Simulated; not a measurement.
# Nd2V4, a composed functional: a self-consistent calculation at fixed positions

Program: an electronic-structure code (development build), plane waves with its own PAW datasets. The cell is a slab in vacuum. It was generated, and needn't be a real material.

## Input

Lengths are in Å, energies in eV and positions fractional. Keys for the starting density, mixing and convergence are left out.

```yaml
crystal:
  lattice:
    - [5.593581, 0.0, 0.0]
    - [3.061051, 4.916535, 0.0]
    - [0.0, 0.0, 15.529418]
  atoms:
    - { symbol: Nd, position: [0.056789, 0.067412, 0.060114] }
    - { symbol: Nd, position: [0.425996, 0.3689, 0.134361] }
    - { symbol: V, position: [0.917377, 0.850303, 0.235599] }
    - { symbol: V, position: [0.427728, 0.847651, 0.234371] }
    - { symbol: V, position: [0.750859, 0.716944, 0.090332] }
    - { symbol: V, position: [0.939805, 0.339186, 0.241376] }
kpoints:
  mp_grid: { grid: [4, 4, 1], shift: [0.0, 0.0, 0.0] }
magnetization:
  spin_polarized: false
scf:
  occupations: { method: fermi_dirac }
  lower_state_search: "off"
hamiltonian:
  pseudopotentials: { kind: paw }
  xc: { exchange: b88, correlation: lda }
basis:
  ecutwfc: 420
```

## Result

- Free energy: -26612.8642 eV per cell, -4435.4774 eV per atom (its zero depends on the PAW datasets)
- Energy extrapolated to zero smearing: -26612.2036 eV per cell
- Valence electrons: 80
- k-points at the start of the run: 10
- Spin: not polarised

Electrons near each atom are the smooth valence density's integral over a sphere (radii in Å: Nd 1.40, V 1.40). The spheres may overlap, only waves up to 11 Å⁻¹ are summed, and the values aren't ionic charges.

| Atom | Electrons |
|---|---|
| Nd 1 | 11.62 |
| Nd 2 | 11.63 |
| V 3 | 11.93 |
| V 4 | 11.97 |
| V 5 | 11.92 |
| V 6 | 11.90 |

Long-wave Fourier components of the smooth valence density, as its integral over the cell times exp(-iG·r), in electrons:

| h k l | d, Å | Re | Im |
|---|---|---|---|
| 0 0 1 | 15.529 | 35.4 | -60.1 |
| 0 0 2 | 7.765 | -23.1 | -37.5 |
| 0 0 3 | 5.176 | -14.1 | 5.38 |
| 1 1 0 | 4.973 | -3.04 | -10.0 |
| 0 1 0 | 4.917 | 6.91 | 7.34 |
| 1 0 0 | 4.748 | 9.93 | 7.31 |
| 1 1 1 | 4.736 | -7.61 | 0.74 |
| 1 1 -1 | 4.736 | 6.36 | -5.94 |
| 0 1 1 | 4.687 | 9.73 | -2.51 |
| 0 1 -1 | 4.687 | -3.94 | 5.22 |
| 1 0 1 | 4.541 | 8.74 | -3.21 |
| 1 0 -1 | 4.541 | -2.46 | 9.48 |
| 1 1 2 | 4.188 | 3.57 | 5.58 |
| 1 1 -2 | 4.188 | 1.45 | 0.99 |

This state isn't known to be the ground state.
